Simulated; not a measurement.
# Pr2Sb2, PBE +U: a self-consistent calculation at fixed positions

Program: an electronic-structure code (development build), plane waves with its own PAW datasets. The cell is a known structure type with other elements put in, at an estimated volume. It was generated, and needn't be a real material.

## Input

Lengths are in Å, energies in eV and positions fractional. Keys for the starting density, mixing and convergence are left out.

```yaml
crystal:
  lattice:
    - [6.42119093, 3.21059547, 3.21059547]
    - [3.21059547, 6.42119093, 3.21059547]
    - [3.21059547, 3.21059547, 6.42119093]
  atoms:
    - { symbol: Pr, position: [0.0, 0.0, 0.0], spin: 2.0 }
    - { symbol: Pr, position: [0.5, 0.5, 0.5], spin: -2.0 }
    - { symbol: Sb, position: [0.25, 0.25, 0.25] }
    - { symbol: Sb, position: [0.75, 0.75, 0.75] }
kpoints:
  mp_grid: { grid: [5, 5, 5], shift: [0.0, 0.0, 0.0] }
magnetization:
  spin_polarized: true
scf:
  occupations: { method: fermi_dirac, width: 0.0506 }
hamiltonian:
  pseudopotentials: { kind: paw }
  xc: pbe
  hubbard:
    projectors: all-electron-ortho-atomic
    sites: [{ species: Pr, l: f, u_eff: 4.46 }]
basis:
  ecutwfc: 420
```

## Result

- Free energy: -26841.6468 eV per cell, -6710.4117 eV per atom (its zero depends on the PAW datasets)
- Energy extrapolated to zero smearing: -26841.6447 eV per cell
- Valence electrons: 56
- k-points at the start of the run: 63 (the crystal's symmetry wasn't imposed)
- Spin: collinear
- Total spin moment of the cell: about 0.0 μB

Electrons near each atom are the smooth valence density's integral over a sphere (radii in Å: Pr 1.40, Sb 1.40). The spheres may overlap, only waves up to 11 Å⁻¹ are summed, and the values aren't ionic charges. The spin moments are the program's own, from other spheres that don't overlap.

| Atom | Electrons | Spin moment, μB |
|---|---|---|
| Pr 1 | 10.33 | 2.03 |
| Pr 2 | 10.33 | -2.03 |
| Sb 3 | 13.26 | 0.00 |
| Sb 4 | 13.26 | 0.00 |

Long-wave Fourier components of the smooth valence density, as its integral over the cell times exp(-iG·r), in electrons:

| h k l | d, Å | Re | Im |
|---|---|---|---|
| 2 2 2 | 3.707 | -6.62 | 0.00 |
| 0 1 1 | 3.707 | -6.60 | 0.00 |
| 1 0 1 | 3.707 | -6.62 | 0.00 |
| 1 1 0 | 3.707 | -6.62 | 0.00 |
| 1 2 1 | 3.211 | 30.9 | 0.00 |
| 1 1 2 | 3.211 | 30.9 | 0.00 |
| 2 1 1 | 3.211 | 30.9 | 0.00 |
| 2 3 3 | 2.270 | 20.3 | 0.00 |
| 3 3 2 | 2.270 | 20.2 | 0.00 |
| 3 2 3 | 2.270 | 20.2 | 0.00 |
| 0 1 -1 | 2.270 | 20.2 | 0.00 |
| 1 0 -1 | 2.270 | 20.3 | 0.00 |
| 1 -1 0 | 2.270 | 20.3 | 0.00 |
| 3 4 3 | 1.936 | -6.69 | 0.00 |

This state isn't known to be the ground state. An open f shell has many self-consistent states, and a run often ends in a higher one.
